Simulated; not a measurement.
# Re2Ag2S8, a composed functional: a self-consistent calculation at fixed positions

Program: an electronic-structure code (development build), plane waves with its own PAW datasets. The cell is a known structure type with other elements put in, at an estimated volume. It was generated, and needn't be a real material.

## Input

Lengths are in Å, energies in eV and positions fractional. Keys for the starting density, mixing and convergence are left out.

```yaml
crystal:
  lattice:
    - [0.0, 6.475352, 0.0]
    - [6.475352, 0.0, 0.0]
    - [3.237676, 3.237676, -7.107171]
  atoms:
    - { symbol: Re, position: [0.375, 0.125, 0.75] }
    - { symbol: Re, position: [0.625, 0.875, 0.25] }
    - { symbol: Ag, position: [0.125, 0.375, 0.25] }
    - { symbol: Ag, position: [0.875, 0.625, 0.75] }
    - { symbol: S, position: [0.42408, 0.27248, 0.91624] }
    - { symbol: S, position: [0.77248, 0.65968, 0.41624] }
    - { symbol: S, position: [0.15968, 0.81128, 0.91624] }
    - { symbol: S, position: [0.31128, 0.92408, 0.41624] }
    - { symbol: S, position: [0.57592, 0.72752, 0.08376] }
    - { symbol: S, position: [0.22752, 0.34032, 0.58376] }
    - { symbol: S, position: [0.84032, 0.18872, 0.08376] }
    - { symbol: S, position: [0.68872, 0.07592, 0.58376] }
kpoints:
  mp_grid: { grid: [3, 3, 3], shift: [0.0, 0.0, 0.5] }
magnetization:
  spin_polarized: false
scf:
  occupations: { method: fermi_dirac, width: 0.0422 }
  lower_state_search: "off"
hamiltonian:
  pseudopotentials: { kind: paw }
  xc: { exchange: { b88: 0.65, rpbe: 0.35 }, correlation: pbesol }
basis:
  ecutwfc: 420
```

## Result

- Free energy: -44317.3939 eV per cell, -3693.1162 eV per atom (its zero depends on the PAW datasets)
- Energy extrapolated to zero smearing: -44317.3927 eV per cell
- Valence electrons: 116
- k-points at the start of the run: 6
- Spin: not polarised

Electrons near each atom are the smooth valence density's integral over a sphere (radii in Å: Re 1.40, Ag 1.40, S 1.32). The spheres may overlap, only waves up to 11 Å⁻¹ are summed, and the values aren't ionic charges.

| Atom | Electrons |
|---|---|
| Re 1 | 14.53 |
| Re 2 | 14.53 |
| Ag 3 | 17.71 |
| Ag 4 | 17.71 |
| S 5 | 5.49 |
| S 6 | 5.49 |
| S 7 | 5.49 |
| S 8 | 5.49 |
| S 9 | 5.49 |
| S 10 | 5.49 |
| S 11 | 5.49 |
| S 12 | 5.49 |

Long-wave Fourier components of the smooth valence density, as its integral over the cell times exp(-iG·r), in electrons:

| h k l | d, Å | Re | Im |
|---|---|---|---|
| 0 1 0 | 5.893 | -0.33 | 0.00 |
| 0 1 1 | 5.893 | -0.33 | 0.00 |
| 1 0 0 | 5.893 | 0.33 | 0.00 |
| 1 0 1 | 5.893 | -0.33 | 0.00 |
| 1 1 0 | 3.849 | -50.5 | 0.00 |
| 1 1 2 | 3.849 | 50.5 | 0.00 |
| 1 -1 1 | 3.849 | 50.5 | 0.00 |
| 1 -1 -1 | 3.849 | -50.5 | 0.00 |
| 0 1 -1 | 3.824 | 0.73 | 0.00 |
| 1 0 -1 | 3.824 | 0.73 | 0.00 |
| 0 1 2 | 3.824 | 0.73 | 0.00 |
| 1 0 2 | 3.824 | -0.73 | 0.00 |
| 0 0 2 | 3.554 | -34.1 | 0.00 |
| 0 2 1 | 3.238 | 31.8 | 0.00 |

This state isn't known to be the ground state.
